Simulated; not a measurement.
# HfSi2, PBE: a self-consistent calculation at fixed positions

Program: an electronic-structure code (development build), plane waves with its own PAW datasets. The cell is a slab in vacuum. It was generated, and needn't be a real material.

## Input

Lengths are in Å, energies in eV and positions fractional. Keys for the starting density, mixing and convergence are left out.

```yaml
crystal:
  lattice:
    - [3.580441, 0.0, 0.0]
    - [-1.808042, -5.281592, 0.0]
    - [0.0, 0.0, 12.163379]
  atoms:
    - { symbol: Hf, position: [0.652195, 0.369795, 0.190158] }
    - { symbol: Si, position: [0.304277, 0.544532, 0.023877] }
    - { symbol: Si, position: [0.459738, 0.755776, 0.146491] }
kpoints:
  mp_grid: { grid: [5, 4, 1], shift: [0.5, 0.5, 0.0] }
magnetization:
  spin_polarized: false
scf:
  occupations: { method: fermi_dirac }
  lower_state_search: "off"
hamiltonian:
  pseudopotentials: { kind: paw }
  xc: pbe
basis:
  ecutwfc: 420
```

## Result

- Free energy: -16987.0983 eV per cell, -5662.3661 eV per atom (its zero depends on the PAW datasets)
- Energy extrapolated to zero smearing: -16987.0352 eV per cell
- Valence electrons: 34
- k-points at the start of the run: 10
- Spin: not polarised

Electrons near each atom are the smooth valence density's integral over a sphere (radii in Å: Hf 1.40, Si 1.40). The spheres may overlap, only waves up to 11 Å⁻¹ are summed, and the values aren't ionic charges.

| Atom | Electrons |
|---|---|
| Hf 1 | 23.79 |
| Si 2 | 3.55 |
| Si 3 | 3.69 |

Long-wave Fourier components of the smooth valence density, as its integral over the cell times exp(-iG·r), in electrons:

| h k l | d, Å | Re | Im |
|---|---|---|---|
| 0 0 1 | 12.163 | 15.2 | -26.9 |
| 0 0 2 | 6.082 | -14.8 | -19.6 |
| 0 1 0 | 5.282 | -17.7 | -12.7 |
| 0 1 1 | 4.845 | -20.3 | 10.4 |
| 0 1 -1 | 4.845 | 4.63 | -17.8 |
| 0 0 3 | 4.054 | -18.6 | 6.96 |
| 0 1 2 | 3.988 | 0.29 | 20.7 |
| 0 1 -2 | 3.988 | 16.3 | 0.47 |
| 1 -1 0 | 3.394 | -3.94 | -15.2 |
| 1 0 0 | 3.388 | -12.6 | 13.4 |
| 1 -1 1 | 3.269 | -16.6 | -0.90 |
| 1 -1 -1 | 3.269 | 13.7 | -8.11 |
| 1 0 1 | 3.263 | 8.14 | 14.9 |
| 1 0 -1 | 3.263 | -18.4 | -6.87 |

This state isn't known to be the ground state.
